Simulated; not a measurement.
# Cu2Au2Fe2O2, a composed functional: a self-consistent calculation at fixed positions

Program: an electronic-structure code (development build), plane waves with its own PAW datasets. The cell is a known structure type with other elements put in, then strained and with its atoms displaced. It was generated, and needn't be a real material.

## Input

Lengths are in Å, energies in eV and positions fractional. Keys for the starting density, mixing and convergence are left out.

```yaml
crystal:
  lattice:
    - [3.787937, 0.011593, 0.033263]
    - [0.011593, 3.831999, -0.0196]
    - [0.075239, -0.044334, 8.517882]
  atoms:
    - { symbol: Cu, position: [0.730527, 0.255759, 0.49396] }
    - { symbol: Cu, position: [0.288011, 0.772459, 0.493538] }
    - { symbol: Au, position: [0.28248, 0.299316, 0.348119] }
    - { symbol: Au, position: [0.726221, 0.796454, 0.636989] }
    - { symbol: Fe, position: [0.216853, 0.700322, 0.971132] }
    - { symbol: Fe, position: [0.779358, 0.332235, 0.984574] }
    - { symbol: O, position: [0.306562, 0.302167, 0.917893] }
    - { symbol: O, position: [0.750947, 0.748006, 0.051676] }
kpoints:
  mp_grid: { grid: [3, 3, 2], shift: [0, 0, 0] }
magnetization:
  spin_polarized: false
scf:
  occupations: { method: gaussian, width: 0.0177 }
hamiltonian:
  pseudopotentials: { kind: paw }
  xc: { preset: r2scan0, exx: 0.074 }
basis:
  ecutwfc: 500
```

## Result

The hybrid ran on the mesh above. Its free energy and density were then corrected to a 5×5×2 mesh, by adding the change that an r2SCAN run showed between the two meshes.

- Free energy: -49681.3388 eV per cell, -6210.1673 eV per atom (its zero depends on the PAW datasets)
- Valence electrons: 120
- k-points at the start of the run: 10
- Spin: not polarised

Electrons near each atom are the smooth valence density's integral over a sphere (radii in Å: Cu 1.40, Au 1.40, Fe 1.40, O 0.95). The spheres may overlap, only waves up to 11 Å⁻¹ are summed, and the values aren't ionic charges.

| Atom | Electrons |
|---|---|
| Cu 1 | 19.71 |
| Cu 2 | 19.77 |
| Au 3 | 18.30 |
| Au 4 | 18.39 |
| Fe 5 | 16.86 |
| Fe 6 | 16.65 |
| O 7 | 5.84 |
| O 8 | 5.74 |

Long-wave Fourier components of the smooth valence density, as its integral over the cell times exp(-iG·r), in electrons:

| h k l | d, Å | Re | Im |
|---|---|---|---|
| 0 0 1 | 8.517 | -17.9 | 2.75 |
| 0 0 2 | 4.258 | 57.8 | 10.5 |
| 0 1 0 | 3.832 | -10.6 | 1.27 |
| 1 0 0 | 3.787 | -7.33 | 0.81 |
| 0 1 -1 | 3.508 | 4.02 | -3.43 |
| 1 0 1 | 3.484 | -3.84 | 0.24 |
| 0 1 1 | 3.481 | -30.0 | 4.73 |
| 1 0 -1 | 3.438 | 27.1 | -1.30 |
| 0 1 -2 | 2.863 | -32.2 | 13.3 |
| 1 0 2 | 2.855 | 28.5 | 3.22 |
| 0 0 3 | 2.839 | 14.2 | 9.03 |
| 0 1 2 | 2.834 | 17.4 | -6.22 |
| 1 0 -2 | 2.805 | -29.5 | 5.08 |
| 1 1 0 | 2.702 | 17.0 | 3.85 |

This state isn't known to be the ground state.
